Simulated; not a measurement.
# F6CrHg, r2SCAN +U with spin-orbit coupling: a self-consistent calculation at fixed positions

Program: an electronic-structure code (development build), plane waves with its own PAW datasets. The cell is strained, with displaced atoms. It was generated, and needn't be a real material.

## Input

Lengths are in Å, energies in eV and positions fractional. Keys for the starting density, mixing and convergence are left out.

```yaml
crystal:
  lattice:
    - [5.248648, 0.057849, -0.012218]
    - [-2.574225, 4.620795, -0.017321]
    - [-0.044728, -3.124896, 4.953785]
  atoms:
    - { symbol: F, position: [0.224475, 0.88523, 0.767803] }
    - { symbol: F, position: [0.906172, 0.128007, 0.77694] }
    - { symbol: F, position: [0.644993, 0.550227, 0.763699] }
    - { symbol: F, position: [0.811621, 0.127562, 0.218671] }
    - { symbol: F, position: [0.056797, 0.826353, 0.203072] }
    - { symbol: F, position: [0.368686, 0.43855, 0.200832] }
    - { symbol: Cr, position: [0.970289, 0.004069, 0.986606], spin: 3, spin_axis: [-0.00764, -0.53351, 0.84576] }
    - { symbol: Hg, position: [0.502562, 0.956272, 0.476322] }
kpoints:
  mp_grid: { grid: [4, 5, 4], shift: [0.0, 0.5, 0.0] }
magnetization:
  noncollinear: true
  spin_orbit: true
scf:
  occupations: { method: fermi_dirac, width: 0.0524 }
hamiltonian:
  pseudopotentials: { kind: paw_fr }
  xc: r2scan
  hubbard:
    projectors: all-electron-ortho-atomic
    sites: [{ species: Cr, l: d, u_eff: 3.01 }]
basis:
  ecutwfc: 500
```

## Result

- Free energy: -22040.5448 eV per cell, -2755.0681 eV per atom (its zero depends on the PAW datasets)
- Energy extrapolated to zero smearing: -22040.5448 eV per cell
- Valence electrons: 76
- k-points at the start of the run: 80
- Spin: spinor wavefunctions
- Total spin moment of the cell: about (0.0, -1.1, 1.7) μB

Electrons near each atom are the smooth valence density's integral over a sphere (radii in Å: F 0.96, Cr 1.40, Hg 1.40). The spheres may overlap, only waves up to 11 Å⁻¹ are summed, and the values aren't ionic charges. The spin moments are the program's own, under a smooth weight round each atom that overlaps its neighbours', so an atom can show some of a neighbour's spin and they needn't add up to the total.

| Atom | Electrons | Spin moment (x, y, z), μB |
|---|---|---|
| F 1 | 6.70 | 0.00, -0.03, 0.04 |
| F 2 | 6.77 | 0.00, -0.10, 0.16 |
| F 3 | 6.71 | 0.00, -0.09, 0.14 |
| F 4 | 6.81 | 0.00, -0.13, 0.20 |
| F 5 | 6.67 | 0.00, -0.02, 0.03 |
| F 6 | 6.72 | 0.00, -0.06, 0.09 |
| Cr 7 | 15.09 | -0.01, -0.99, 1.57 |
| Hg 8 | 18.27 | 0.00, 0.00, 0.00 |

Eigenvalues of the Hubbard occupation matrices (spin and orbital together):

- Cr 7 3d: 0.12 0.14 0.17 0.26 0.28 0.28 0.31 0.36 0.96 0.96

Long-wave Fourier components of the smooth valence density, as its integral over the cell times exp(-iG·r), in electrons:

| h k l | d, Å | Re | Im |
|---|---|---|---|
| 0 0 1 | 4.938 | 2.71 | -0.88 |
| 0 1 -1 | 4.448 | -1.04 | -4.79 |
| 1 0 0 | 4.393 | 1.49 | 3.39 |
| 1 -1 0 | 4.329 | 2.72 | 6.05 |
| 1 0 -1 | 3.932 | 29.3 | -0.34 |
| 0 1 0 | 3.920 | 28.8 | 4.13 |
| 1 -1 1 | 3.865 | 30.7 | 0.44 |
| 0 1 -2 | 2.911 | 16.7 | -3.60 |
| 1 0 1 | 2.876 | 19.1 | 2.09 |
| 1 -1 -1 | 2.865 | 16.9 | -3.12 |
| 1 1 -1 | 2.694 | 4.82 | 3.21 |
| 1 -2 1 | 2.643 | 7.68 | -0.94 |
| 2 -1 0 | 2.624 | 3.50 | 1.66 |
| 1 0 -2 | 2.503 | -4.77 | 2.32 |

This state isn't known to be the ground state.
